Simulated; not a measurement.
# Pr2Ge3ReRb4, PBE: a self-consistent calculation at fixed positions

Program: an electronic-structure code (development build), plane waves with its own PAW datasets. The cell is a crystal's, with a point defect. It was generated, and needn't be a real material.

## Input

Lengths are in Å, energies in eV and positions fractional. Keys for the starting density, mixing and convergence are left out.

```yaml
crystal:
  lattice:
    - [7.56854, 4.373366, -0.00875]
    - [-2.528945, 4.38393, 0.00539]
    - [-0.011937, 0.003617, 8.524476]
  atoms:
    - { symbol: Pr, position: [0.99228, 0.9649, 0.964537] }
    - { symbol: Pr, position: [0.477033, 0.491535, 0.003981] }
    - { symbol: Ge, position: [0.162601, 0.590118, 0.753485] }
    - { symbol: Ge, position: [0.659874, 0.986949, 0.743837] }
    - { symbol: Ge, position: [0.326436, 0.993389, 0.282081] }
    - { symbol: Re, position: [0.847561, 0.477112, 0.262654] }
    - { symbol: Rb, position: [0.156106, 0.450879, 0.383868] }
    - { symbol: Rb, position: [0.675005, 0.01644, 0.419969] }
    - { symbol: Rb, position: [0.340242, 0.032772, 0.647501] }
    - { symbol: Rb, position: [0.838708, 0.597924, 0.667106] }
kpoints:
  mp_grid: { grid: [2, 4, 2], shift: [0.0, 0.0, 0.0] }
magnetization:
  spin_polarized: false
scf:
  occupations: { method: fermi_dirac }
  lower_state_search: "off"
hamiltonian:
  pseudopotentials: { kind: paw }
  xc: pbe
basis:
  ecutwfc: 420
```

## Result

- Free energy: -50677.1264 eV per cell, -5067.7126 eV per atom (its zero depends on the PAW datasets)
- Energy extrapolated to zero smearing: -50676.3612 eV per cell
- Valence electrons: 119
- k-points at the start of the run: 12
- Spin: not polarised

Electrons near each atom are the smooth valence density's integral over a sphere (radii in Å: Pr 1.40, Ge 1.40, Re 1.40, Rb 1.40). The spheres may overlap, only waves up to 11 Å⁻¹ are summed, and the values aren't ionic charges.

| Atom | Electrons |
|---|---|
| Pr 1 | 10.28 |
| Pr 2 | 10.26 |
| Ge 3 | 12.82 |
| Ge 4 | 12.85 |
| Ge 5 | 12.65 |
| Re 6 | 13.22 |
| Rb 7 | 7.57 |
| Rb 8 | 7.58 |
| Rb 9 | 7.57 |
| Rb 10 | 7.62 |

Long-wave Fourier components of the smooth valence density, as its integral over the cell times exp(-iG·r), in electrons:

| h k l | d, Å | Re | Im |
|---|---|---|---|
| 1 0 0 | 8.741 | 2.57 | -1.12 |
| 0 0 1 | 8.524 | -3.06 | 6.07 |
| 1 0 -1 | 6.109 | 3.00 | -0.52 |
| 1 0 1 | 6.097 | -0.63 | -0.96 |
| 0 1 0 | 5.061 | 3.19 | 7.69 |
| 1 1 0 | 4.381 | -17.1 | 7.01 |
| 1 -1 0 | 4.378 | -19.5 | -4.21 |
| 2 0 0 | 4.371 | -15.3 | 2.65 |
| 0 1 1 | 4.356 | -16.7 | 7.24 |
| 0 1 -1 | 4.348 | 7.76 | -2.37 |
| 0 0 2 | 4.262 | -29.8 | 8.98 |
| 1 -1 -1 | 3.899 | 37.8 | -0.43 |
| 1 1 1 | 3.898 | -4.01 | 3.12 |
| 1 1 -1 | 3.895 | 55.2 | 1.91 |

This state isn't known to be the ground state.
